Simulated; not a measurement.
# Co3Lu, r2SCAN with spin-orbit coupling: a self-consistent calculation at fixed positions

Program: an electronic-structure code (development build), plane waves with its own PAW datasets. The cell is a known structure type with other elements put in, then strained and with its atoms displaced. It was generated, and needn't be a real material.

## Input

Lengths are in Å, energies in eV and positions fractional. Keys for the starting density, mixing and convergence are left out.

```yaml
crystal:
  lattice:
    - [3.811145, 0.0148, -0.069504]
    - [0.0148, 4.077168, -0.119498]
    - [-0.069504, -0.119498, 3.902944]
  atoms:
    - { symbol: Co, position: [0.020328, 0.507233, 0.502698] }
    - { symbol: Co, position: [0.513159, 0.003568, 0.520067] }
    - { symbol: Co, position: [0.505141, 0.498833, 0.974345] }
    - { symbol: Lu, position: [0.007954, 0.000277, 0.020751] }
kpoints:
  mp_grid: { grid: [5, 5, 5], shift: [0.0, 0.5, 0.0] }
magnetization:
  noncollinear: true
  spin_orbit: true
scf:
  occupations: { method: fermi_dirac }
hamiltonian:
  pseudopotentials: { kind: paw_fr }
  xc: r2scan
basis:
  ecutwfc: 500
```

## Result

- Free energy: -30107.3873 eV per cell, -7526.8468 eV per atom (its zero depends on the PAW datasets)
- Energy extrapolated to zero smearing: -30107.2527 eV per cell
- Valence electrons: 76
- k-points at the start of the run: 63
- Spin: spinor wavefunctions, with every site's spin moment under 0.01 μB

Electrons near each atom are the smooth valence density's integral over a sphere (radii in Å: Co 1.39, Lu 1.40). The spheres may overlap, only waves up to 11 Å⁻¹ are summed, and the values aren't ionic charges.

| Atom | Electrons |
|---|---|
| Co 1 | 16.52 |
| Co 2 | 16.57 |
| Co 3 | 16.54 |
| Lu 4 | 23.14 |

Long-wave Fourier components of the smooth valence density, as the integral over the cell of the density times exp(-iG·r), in electrons:

| h k l | d, Å | Re | Im |
|---|---|---|---|
| 0 1 0 | 4.072 | 5.67 | 0.19 |
| 0 0 1 | 3.896 | 5.26 | 1.73 |
| 1 0 0 | 3.809 | 5.34 | -1.15 |
| 0 1 -1 | 2.903 | 4.54 | 2.43 |
| 1 1 0 | 2.790 | 4.56 | 2.22 |
| 1 0 -1 | 2.774 | 4.56 | 5.51 |
| 1 -1 0 | 2.773 | 4.35 | 0.45 |
| 0 1 1 | 2.735 | 4.41 | -3.12 |
| 1 0 1 | 2.676 | 3.90 | -5.15 |
| 1 1 -1 | 2.344 | 46.6 | -2.32 |
| 1 -1 1 | 2.275 | 45.3 | -4.24 |
| 1 -1 -1 | 2.244 | 45.1 | -0.93 |
| 1 1 1 | 2.200 | 43.8 | -5.39 |
| 0 2 0 | 2.036 | 41.8 | -1.22 |

A later search on this cell and these settings reached a lower state, so the state above isn't the ground state.
